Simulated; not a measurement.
# NaPb3TlSc3B, a composed functional: a self-consistent calculation at fixed positions

Program: an electronic-structure code (development build), plane waves with its own PAW datasets. The cell is a stack of two films. It was generated, and needn't be a real material.

## Input

Lengths are in Å, energies in eV and positions fractional. Keys for the starting density, mixing and convergence are left out.

```yaml
crystal:
  lattice:
    - [4.694565, -0.006616, 0.043932]
    - [-0.006616, 4.681882, -0.006789]
    - [0.094426, -0.014593, 10.386267]
  atoms:
    - { symbol: Na, position: [0.592261, 0.929624, 0.135891] }
    - { symbol: Pb, position: [0.167681, 0.498034, 0.13967] }
    - { symbol: Pb, position: [0.563949, 0.449684, 0.381571] }
    - { symbol: Pb, position: [0.137803, 0.941933, 0.382807] }
    - { symbol: Tl, position: [0.37119, 0.023863, 0.857804] }
    - { symbol: Sc, position: [0.855089, 0.975529, 0.661275] }
    - { symbol: Sc, position: [0.831897, 0.496622, 0.857678] }
    - { symbol: Sc, position: [0.337808, 0.51238, 0.668156] }
    - { symbol: B, position: [0.875641, 0.512225, 0.670132] }
kpoints:
  mp_grid: { grid: [4, 4, 2], shift: [0.0, 0.0, 0.5] }
magnetization:
  spin_polarized: false
scf:
  occupations: { method: fermi_dirac }
  lower_state_search: "off"
hamiltonian:
  pseudopotentials: { kind: paw }
  xc:
    exchange: { pbe: { weight: 1.0, kappa: 0.915, mu: 0.257 } }
    correlation: pbe
basis:
  ecutwfc: 420
```

## Result

- Free energy: -55522.5739 eV per cell, -6169.1749 eV per atom (its zero depends on the PAW datasets)
- Energy extrapolated to zero smearing: -55522.4801 eV per cell
- Valence electrons: 100
- k-points at the start of the run: 16
- Spin: not polarised

Electrons near each atom are the smooth valence density's integral over a sphere (radii in Å: Na 1.40, Pb 1.40, Tl 1.40, Sc 1.40, B 1.15). The spheres may overlap, only waves up to 11 Å⁻¹ are summed, and the values aren't ionic charges.

| Atom | Electrons |
|---|---|
| Na 1 | 8.33 |
| Pb 2 | 12.01 |
| Pb 3 | 12.04 |
| Pb 4 | 12.04 |
| Tl 5 | 11.40 |
| Sc 6 | 9.64 |
| Sc 7 | 9.77 |
| Sc 8 | 9.67 |
| B 9 | 3.05 |

Long-wave Fourier components of the smooth valence density, as its integral over the cell times exp(-iG·r), in electrons:

| h k l | d, Å | Re | Im |
|---|---|---|---|
| 0 0 1 | 10.385 | -3.12 | 3.60 |
| 0 0 2 | 5.192 | -15.1 | 4.56 |
| 1 0 0 | 4.694 | -4.22 | -7.52 |
| 0 1 0 | 4.682 | -4.92 | 4.15 |
| 1 0 1 | 4.307 | -9.03 | 2.12 |
| 0 1 -1 | 4.273 | -2.29 | -1.79 |
| 0 1 1 | 4.264 | 1.81 | 1.03 |
| 1 0 -1 | 4.248 | 5.12 | -3.55 |
| 1 0 2 | 3.514 | -0.17 | -4.44 |
| 0 1 -2 | 3.482 | -3.06 | -5.11 |
| 0 1 2 | 3.472 | 7.74 | 3.34 |
| 0 0 3 | 3.462 | -0.49 | -14.9 |
| 1 0 -2 | 3.451 | -0.60 | 4.74 |
| 1 -1 0 | 3.320 | 0.41 | -2.92 |

This state isn't known to be the ground state.
